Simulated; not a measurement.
# IP2F12, PBE: a self-consistent calculation at fixed positions

Program: an electronic-structure code (development build), plane waves with its own PAW datasets. The cell is a known structure type with other elements put in, then strained and with its atoms displaced. It was generated, and needn't be a real material.

## Input

Lengths are in Å, energies in eV and positions fractional. Keys for the starting density, mixing and convergence are left out.

```yaml
crystal:
  lattice:
    - [5.18138, -0.000938, -0.002424]
    - [2.265813, 4.944474, -0.002162]
    - [0.144581, 2.2929, 8.417492]
  atoms:
    - { symbol: I, position: [0.497947, 0.472897, 0.526799] }
    - { symbol: P, position: [0.740686, 0.05091, 0.216522] }
    - { symbol: P, position: [0.272801, 0.946679, 0.794981] }
    - { symbol: F, position: [0.305685, 0.260224, 0.256978] }
    - { symbol: F, position: [0.665212, 0.796295, 0.754175] }
    - { symbol: F, position: [0.765051, 0.200699, 0.389632] }
    - { symbol: F, position: [0.23064, 0.827194, 0.62501] }
    - { symbol: F, position: [0.687374, 0.784582, 0.13954] }
    - { symbol: F, position: [0.304153, 0.20283, 0.861003] }
    - { symbol: F, position: [0.756245, 0.301483, 0.034652] }
    - { symbol: F, position: [0.223899, 0.719988, 0.945906] }
    - { symbol: F, position: [0.666504, 0.800943, 0.432466] }
    - { symbol: F, position: [0.345241, 0.138013, 0.571123] }
    - { symbol: F, position: [0.081538, 0.779506, 0.309287] }
    - { symbol: F, position: [0.838792, 0.21789, 0.692799] }
kpoints:
  mp_grid: { grid: [4, 4, 2], shift: [0.5, 0.0, 0.5] }
magnetization:
  spin_polarized: false
scf:
  occupations: { method: fermi_dirac }
  lower_state_search: "off"
hamiltonian:
  pseudopotentials: { kind: paw }
  xc: pbe
basis:
  ecutwfc: 420
```

## Result

- Free energy: -18712.8320 eV per cell, -1247.5221 eV per atom (its zero depends on the PAW datasets)
- Energy extrapolated to zero smearing: -18712.7666 eV per cell
- Valence electrons: 111
- k-points at the start of the run: 16
- Spin: not polarised

Electrons near each atom are the smooth valence density's integral over a sphere (radii in Å: I 1.40, P 1.39, F 0.96). The spheres may overlap, only waves up to 11 Å⁻¹ are summed, and the values aren't ionic charges.

| Atom | Electrons |
|---|---|
| I 1 | 14.78 |
| P 2 | 5.10 |
| P 3 | 6.20 |
| F 4 | 6.55 |
| F 5 | 6.62 |
| F 6 | 6.67 |
| F 7 | 6.72 |
| F 8 | 6.61 |
| F 9 | 6.69 |
| F 10 | 6.59 |
| F 11 | 6.68 |
| F 12 | 6.61 |
| F 13 | 6.64 |
| F 14 | 6.66 |
| F 15 | 6.64 |

Long-wave Fourier components of the smooth valence density, as its integral over the cell times exp(-iG·r), in electrons:

| h k l | d, Å | Re | Im |
|---|---|---|---|
| 0 0 1 | 8.418 | -18.7 | 3.79 |
| 0 1 0 | 4.771 | 7.40 | -1.31 |
| 0 1 1 | 4.716 | 3.53 | 4.55 |
| 1 0 0 | 4.688 | -18.7 | 1.88 |
| 1 1 0 | 4.412 | 10.1 | 2.17 |
| 1 0 -1 | 4.277 | 1.59 | 3.99 |
| 0 0 2 | 4.209 | 2.83 | -1.76 |
| 1 1 1 | 4.175 | 5.14 | 2.09 |
| 1 0 1 | 3.936 | 21.9 | -5.30 |
| 0 1 -1 | 3.750 | 1.01 | -0.48 |
| 1 1 -1 | 3.686 | -22.1 | -5.49 |
| 0 1 2 | 3.671 | -16.7 | -0.28 |
| 1 1 2 | 3.305 | 9.65 | -5.74 |
| 1 0 -2 | 3.296 | -17.4 | -4.63 |

This state isn't known to be the ground state.
